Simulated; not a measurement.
# VSe6CuNi2, a composed functional: a self-consistent calculation at fixed positions

Program: an electronic-structure code (development build), plane waves with its own PAW datasets. The cell is a known structure type with other elements put in, then strained and with its atoms displaced. It was generated, and needn't be a real material.

## Input

Lengths are in Å, energies in eV and positions fractional. Keys for the starting density, mixing and convergence are left out.

```yaml
crystal:
  lattice:
    - [6.117192, -0.006664, 0.014029]
    - [3.064387, -5.328054, -0.018539]
    - [1.934561, -0.033118, -6.436671]
  atoms:
    - { symbol: V, position: [0.34662, 0.322529, 0.993046] }
    - { symbol: Se, position: [0.414059, 0.635643, 0.732642] }
    - { symbol: Se, position: [0.944491, 0.666361, 0.301204] }
    - { symbol: Cu, position: [0.672902, 0.653058, 0.981021] }
    - { symbol: Se, position: [0.725932, 0.03918, 0.730322] }
    - { symbol: Se, position: [0.241105, 0.054859, 0.263303] }
    - { symbol: Ni, position: [0.032828, 0.033384, 0.798974] }
    - { symbol: Ni, position: [0.981188, 0.982737, 0.17109] }
    - { symbol: Se, position: [0.545265, 0.351172, 0.260624] }
    - { symbol: Se, position: [0.147402, 0.306868, 0.721142] }
kpoints:
  mp_grid: { grid: [4, 4, 3], shift: [0.0, 0.5, 0.5] }
magnetization:
  spin_polarized: false
scf:
  occupations: { method: methfessel_paxton, width: 0.0553 }
  lower_state_search: "off"
hamiltonian:
  pseudopotentials: { kind: paw }
  xc: { exchange: { rpw86: 0.72, b88: 0.28 }, correlation: pbe }
basis:
  ecutwfc: 420
```

## Result

- Free energy: -54278.6367 eV per cell, -5427.8637 eV per atom (its zero depends on the PAW datasets)
- Energy extrapolated to zero smearing: -54278.6368 eV per cell
- Valence electrons: 164
- k-points at the start of the run: 24
- Spin: not polarised

Electrons near each atom are the smooth valence density's integral over a sphere (radii in Å: V 1.40, Se 1.40, Cu 1.40, Ni 1.38). The spheres may overlap, only waves up to 11 Å⁻¹ are summed, and the values aren't ionic charges.

| Atom | Electrons |
|---|---|
| V 1 | 12.21 |
| Se 2 | 14.96 |
| Se 3 | 15.03 |
| Cu 4 | 18.13 |
| Se 5 | 15.26 |
| Se 6 | 15.16 |
| Ni 7 | 18.29 |
| Ni 8 | 18.07 |
| Se 9 | 14.92 |
| Se 10 | 15.20 |

Long-wave Fourier components of the smooth valence density, as its integral over the cell times exp(-iG·r), in electrons:

| h k l | d, Å | Re | Im |
|---|---|---|---|
| 0 0 1 | 6.441 | 29.4 | 4.24 |
| 0 1 0 | 5.324 | 14.7 | -7.13 |
| 1 0 0 | 5.137 | 12.5 | -4.82 |
| 1 1 0 | 5.134 | 15.1 | 0.90 |
| 1 1 1 | 4.631 | 11.2 | -5.24 |
| 1 0 1 | 4.605 | -2.35 | 0.91 |
| 0 1 1 | 4.123 | 4.40 | 3.91 |
| 0 1 -1 | 4.085 | -4.61 | 2.39 |
| 1 0 -1 | 3.607 | -6.29 | 11.4 |
| 1 1 -1 | 3.593 | -5.60 | -11.2 |
| 0 0 2 | 3.220 | -60.0 | 1.64 |
| 1 1 2 | 3.108 | -22.8 | -17.9 |
| 1 0 2 | 3.092 | -25.8 | 14.5 |
| 1 -1 0 | 3.037 | 59.8 | -3.96 |

This state isn't known to be the ground state.
